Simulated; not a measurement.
# OSNH3, a composed functional: a self-consistent calculation at fixed positions

Program: an electronic-structure code (development build), plane waves with its own PAW datasets. The system is an isolated atom, molecule or cluster in a periodic box.

## Input

Lengths are in Å, energies in eV and positions fractional. Keys for the starting density, mixing and convergence are left out.

```yaml
crystal:
  lattice:
    - [14.483902, 0.0, 0.0]
    - [0.0, 12.473896, 0.0]
    - [0.0, 0.0, 12.556481]
  atoms:
    - { symbol: O, position: [0.608029865, 0.521323835, 0.538191337] }
    - { symbol: S, position: [0.530055261, 0.54310614, 0.443079671] }
    - { symbol: "N", position: [0.429777116, 0.492367748, 0.514077102] }
    - { symbol: H, position: [0.615882414, 0.446013126, 0.543939125] }
    - { symbol: H, position: [0.40437998, 0.553986874, 0.556920329] }
    - { symbol: H, position: [0.384117586, 0.462551366, 0.451918691] }
kpoints:
  mp_grid: { grid: [1, 1, 1], shift: [0.0, 0.0, 0.0] }
magnetization:
  spin_polarized: false
scf:
  occupations: { method: fixed }
  lower_state_search: "off"
hamiltonian:
  pseudopotentials: { kind: paw }
  xc:
    exchange: { pbe: { weight: 1.0, kappa: 1.048, mu: 0.1208 } }
    correlation: pbe
basis:
  ecutwfc: 420
```

## Result

- Free energy: -1865.0534 eV per cell, -310.8422 eV per atom (its zero depends on the PAW datasets)
- Valence electrons: 20
- k-points at the start of the run: 1
- Spin: not polarised

Electrons near each atom are the smooth valence density's integral over a sphere (radii in Å: O 0.95, S 1.32, N 1.02, H 0.66). The spheres may overlap, only waves up to 11 Å⁻¹ are summed, and the values aren't ionic charges.

| Atom | Electrons |
|---|---|
| O 1 | 5.89 |
| S 2 | 5.86 |
| N 3 | 5.21 |
| H 4 | 1.10 |
| H 5 | 0.97 |
| H 6 | 0.83 |

Long-wave Fourier components of the smooth valence density, as its integral over the cell times exp(-iG·r), in electrons:

| h k l | d, Å | Re | Im |
|---|---|---|---|
| 1 0 0 | 14.484 | -17.0 | 2.25 |
| 0 0 1 | 12.556 | -18.7 | 0.17 |
| 0 1 0 | 12.474 | -19.0 | 1.93 |
| 1 0 1 | 9.488 | 15.4 | -1.87 |
| 1 0 -1 | 9.488 | 16.3 | -2.21 |
| 1 1 0 | 9.452 | 15.4 | -3.87 |
| 1 -1 0 | 9.452 | 16.8 | -0.40 |
| 0 1 1 | 8.849 | 18.0 | -2.01 |
| 0 1 -1 | 8.849 | 17.4 | -1.48 |
| 1 1 1 | 7.551 | -14.2 | 3.48 |
| 1 1 -1 | 7.551 | -14.5 | 3.52 |
| 1 -1 1 | 7.551 | -15.0 | 0.25 |
| 1 -1 -1 | 7.551 | -16.5 | 0.48 |
| 2 0 0 | 7.242 | 9.65 | -3.09 |

This state isn't known to be the ground state.
